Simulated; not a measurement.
# Ba3Er4O9, r2SCAN: a self-consistent calculation at fixed positions

Program: an electronic-structure code (development build), plane waves with its own PAW datasets. The cell is strained, with displaced atoms. It was generated, and needn't be a real material.

## Input

Lengths are in Å, energies in eV and positions fractional. Keys for the starting density, mixing and convergence are left out.

```yaml
crystal:
  lattice:
    - [3.231936, 5.35321, -0.039063]
    - [-3.123525, 5.29062, -0.075532]
    - [0.013953, -3.638811, 8.614126]
  atoms:
    - { symbol: Ba, position: [0.011604, 0.009887, 0.007931] }
    - { symbol: Ba, position: [0.171062, 0.162563, 0.504849] }
    - { symbol: Ba, position: [0.579727, 0.567292, 0.733641] }
    - { symbol: Er, position: [0.433454, 0.436573, 0.291818] }
    - { symbol: Er, position: [0.854541, 0.862821, 0.56899] }
    - { symbol: Er, position: [0.751717, 0.755528, 0.228137] }
    - { symbol: Er, position: [0.323285, 0.284255, 0.901682] }
    - { symbol: O, position: [0.148474, 0.014557, 0.747809] }
    - { symbol: O, position: [0.598255, 0.134068, 0.750721] }
    - { symbol: O, position: [0.008687, 0.597255, 0.758423] }
    - { symbol: O, position: [0.119997, 0.582491, 0.408981] }
    - { symbol: O, position: [0.736337, 0.145346, 0.435378] }
    - { symbol: O, position: [0.54391, 0.742899, 0.426645] }
    - { symbol: O, position: [0.022463, 0.435862, 0.082872] }
    - { symbol: O, position: [0.61989, 0.039678, 0.096495] }
    - { symbol: O, position: [0.424344, 0.624091, 0.082305] }
kpoints:
  mp_grid: { grid: [4, 4, 2], shift: [0.5, 0.5, 0.5] }
magnetization:
  spin_polarized: false
scf:
  occupations: { method: gaussian, width: 0.0185 }
  lower_state_search: standard
hamiltonian:
  pseudopotentials: { kind: paw }
  xc: r2scan
basis:
  ecutwfc: 500
```

## Result

- Free energy: -71421.8605 eV per cell, -4463.8663 eV per atom (its zero depends on the PAW datasets)
- Energy extrapolated to zero smearing: -71421.8510 eV per cell
- Valence electrons: 172
- k-points at the start of the run: 16
- Spin: not polarised

Electrons near each atom are the smooth valence density's integral over a sphere (radii in Å: Ba 1.40, Er 1.40, O 0.95). The spheres may overlap, only waves up to 11 Å⁻¹ are summed, and the values aren't ionic charges.

| Atom | Electrons |
|---|---|
| Ba 1 | 7.41 |
| Ba 2 | 7.39 |
| Ba 3 | 7.33 |
| Er 4 | 20.00 |
| Er 5 | 20.09 |
| Er 6 | 20.01 |
| Er 7 | 19.94 |
| O 8 | 5.65 |
| O 9 | 5.65 |
| O 10 | 5.60 |
| O 11 | 5.68 |
| O 12 | 5.69 |
| O 13 | 5.70 |
| O 14 | 5.62 |
| O 15 | 5.65 |
| O 16 | 5.61 |

Long-wave Fourier components of the smooth valence density, as its integral over the cell times exp(-iG·r), in electrons:

| h k l | d, Å | Re | Im |
|---|---|---|---|
| 0 0 1 | 8.574 | -5.49 | -10.9 |
| 1 0 0 | 5.382 | -10.6 | 8.20 |
| 0 1 0 | 5.269 | -4.98 | 6.85 |
| 1 1 -1 | 5.232 | -12.6 | -5.86 |
| 1 0 -1 | 5.062 | -23.7 | -37.3 |
| 0 1 -1 | 5.023 | -25.6 | -40.8 |
| 1 1 0 | 4.879 | -20.7 | 41.4 |
| 0 0 2 | 4.287 | -8.50 | 4.22 |
| 1 0 1 | 4.180 | 4.80 | -2.82 |
| 1 1 -2 | 4.143 | 8.18 | -3.22 |
| 0 1 1 | 4.096 | 7.96 | -0.45 |
| 0 1 -2 | 3.767 | -5.40 | 8.13 |
| 1 0 -2 | 3.760 | -9.15 | 9.87 |
| 1 1 1 | 3.659 | -6.88 | -8.12 |

This state isn't known to be the ground state.
